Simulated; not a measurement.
# ScNi4Sn, r2SCAN: a self-consistent calculation at fixed positions

Program: an electronic-structure code (development build), plane waves with its own PAW datasets. The cell is disordered. It was generated, and needn't be a real material.

## Input

Lengths are in Å, energies in eV and positions fractional. Keys for the starting density, mixing and convergence are left out.

```yaml
crystal:
  lattice:
    - [4.300269, 0.464195, -0.529652]
    - [-0.254645, 5.088366, 0.185717]
    - [-0.233504, -0.237262, 4.280153]
  atoms:
    - { symbol: Sc, position: [0.305215, 0.182501, 0.600512] }
    - { symbol: Ni, position: [0.850231, 0.349496, 0.910596] }
    - { symbol: Ni, position: [0.799668, 0.981573, 0.225653] }
    - { symbol: Ni, position: [0.579556, 0.712861, 0.563579] }
    - { symbol: Ni, position: [0.382076, 0.467681, 0.120675] }
    - { symbol: Sn, position: [0.094692, 0.696286, 0.663243] }
kpoints:
  mp_grid: { grid: [4, 4, 4], shift: [0.5, 0.5, 0.0] }
magnetization:
  spin_polarized: false
scf:
  occupations: { method: fermi_dirac }
  lower_state_search: "off"
hamiltonian:
  pseudopotentials: { kind: paw }
  xc: r2scan
basis:
  ecutwfc: 500
```

## Result

- Free energy: -31557.9086 eV per cell, -5259.6514 eV per atom (its zero depends on the PAW datasets)
- Energy extrapolated to zero smearing: -31557.8104 eV per cell
- Valence electrons: 97
- k-points at the start of the run: 32
- Spin: not polarised

Electrons near each atom are the smooth valence density's integral over a sphere (radii in Å: Sc 1.40, Ni 1.38, Sn 1.40). The spheres may overlap, only waves up to 11 Å⁻¹ are summed, and the values aren't ionic charges.

| Atom | Electrons |
|---|---|
| Sc 1 | 9.71 |
| Ni 2 | 17.78 |
| Ni 3 | 17.52 |
| Ni 4 | 18.27 |
| Ni 5 | 17.79 |
| Sn 6 | 12.94 |

Long-wave Fourier components of the smooth valence density, as its integral over the cell times exp(-iG·r), in electrons:

| h k l | d, Å | Re | Im |
|---|---|---|---|
| 0 1 0 | 5.091 | -13.2 | 3.87 |
| 1 0 0 | 4.280 | -5.32 | 10.9 |
| 0 0 1 | 4.222 | 0.61 | 1.88 |
| 1 1 0 | 3.361 | 7.30 | 6.28 |
| 1 0 -1 | 3.320 | 3.75 | -1.19 |
| 0 1 -1 | 3.261 | -9.70 | -12.7 |
| 0 1 1 | 3.239 | -15.7 | -34.5 |
| 1 -1 0 | 3.198 | 11.1 | 20.8 |
| 1 1 -1 | 2.839 | -9.34 | 16.3 |
| 1 0 1 | 2.767 | 14.1 | 11.7 |
| 1 -1 -1 | 2.726 | -28.9 | 22.5 |
| 0 2 0 | 2.546 | -0.51 | 5.68 |
| 1 1 1 | 2.460 | 39.0 | -1.12 |
| 1 -1 1 | 2.403 | 7.34 | -14.8 |

This state isn't known to be the ground state.
